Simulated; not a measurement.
# Sn, r2SCAN: a self-consistent calculation at fixed positions

Program: an electronic-structure code (development build), plane waves with its own PAW datasets. The system is an isolated atom, molecule or cluster in a periodic box.

## Input

Lengths are in Å, energies in eV and positions fractional. Keys for the starting density, mixing and convergence are left out.

```yaml
crystal:
  lattice:
    - [10.526547, 0.0, 0.0]
    - [0.0, 8.604382, 0.0]
    - [0.0, 0.0, 11.149098]
  atoms:
    - { symbol: Sn, position: [0.012355, 0.547494, 0.986174] }
kpoints:
  mp_grid: { grid: [1, 1, 1], shift: [0.0, 0.0, 0.0] }
magnetization:
  spin_polarized: false
scf:
  occupations: { method: fermi_dirac }
  lower_state_search: "off"
hamiltonian:
  pseudopotentials: { kind: paw }
  xc: r2scan
basis:
  ecutwfc: 500
```

## Result

- Free energy: -6034.6779 eV per cell, -6034.6779 eV per atom (its zero depends on the PAW datasets)
- Energy extrapolated to zero smearing: -6034.4871 eV per cell
- Valence electrons: 14
- k-points at the start of the run: 1
- Spin: not polarised

Electrons near each atom are the smooth valence density's integral over a sphere (radii in Å: Sn 1.40). The spheres may overlap, only waves up to 11 Å⁻¹ are summed, and the values aren't ionic charges.

| Atom | Electrons |
|---|---|
| Sn 1 | 11.95 |

Long-wave Fourier components of the smooth valence density, as its integral over the cell times exp(-iG·r), in electrons:

| h k l | d, Å | Re | Im |
|---|---|---|---|
| 0 0 1 | 11.149 | 13.2 | 1.15 |
| 1 0 0 | 10.527 | 13.2 | -1.02 |
| 0 1 0 | 8.604 | -12.3 | 3.78 |
| 1 0 1 | 7.654 | 12.6 | 0.12 |
| 1 0 -1 | 7.654 | 12.4 | -2.06 |
| 0 1 1 | 6.812 | -12.0 | 2.57 |
| 0 1 -1 | 6.812 | -11.3 | 4.60 |
| 1 1 0 | 6.662 | -11.3 | 4.47 |
| 1 -1 0 | 6.662 | -11.9 | -2.67 |
| 1 1 1 | 5.719 | -11.2 | 3.32 |
| 1 1 -1 | 5.719 | -10.4 | 5.19 |
| 1 -1 1 | 5.719 | -11.1 | -3.52 |
| 1 -1 -1 | 5.719 | -11.5 | -1.55 |
| 0 0 2 | 5.574 | 11.3 | 1.99 |

This state isn't known to be the ground state.
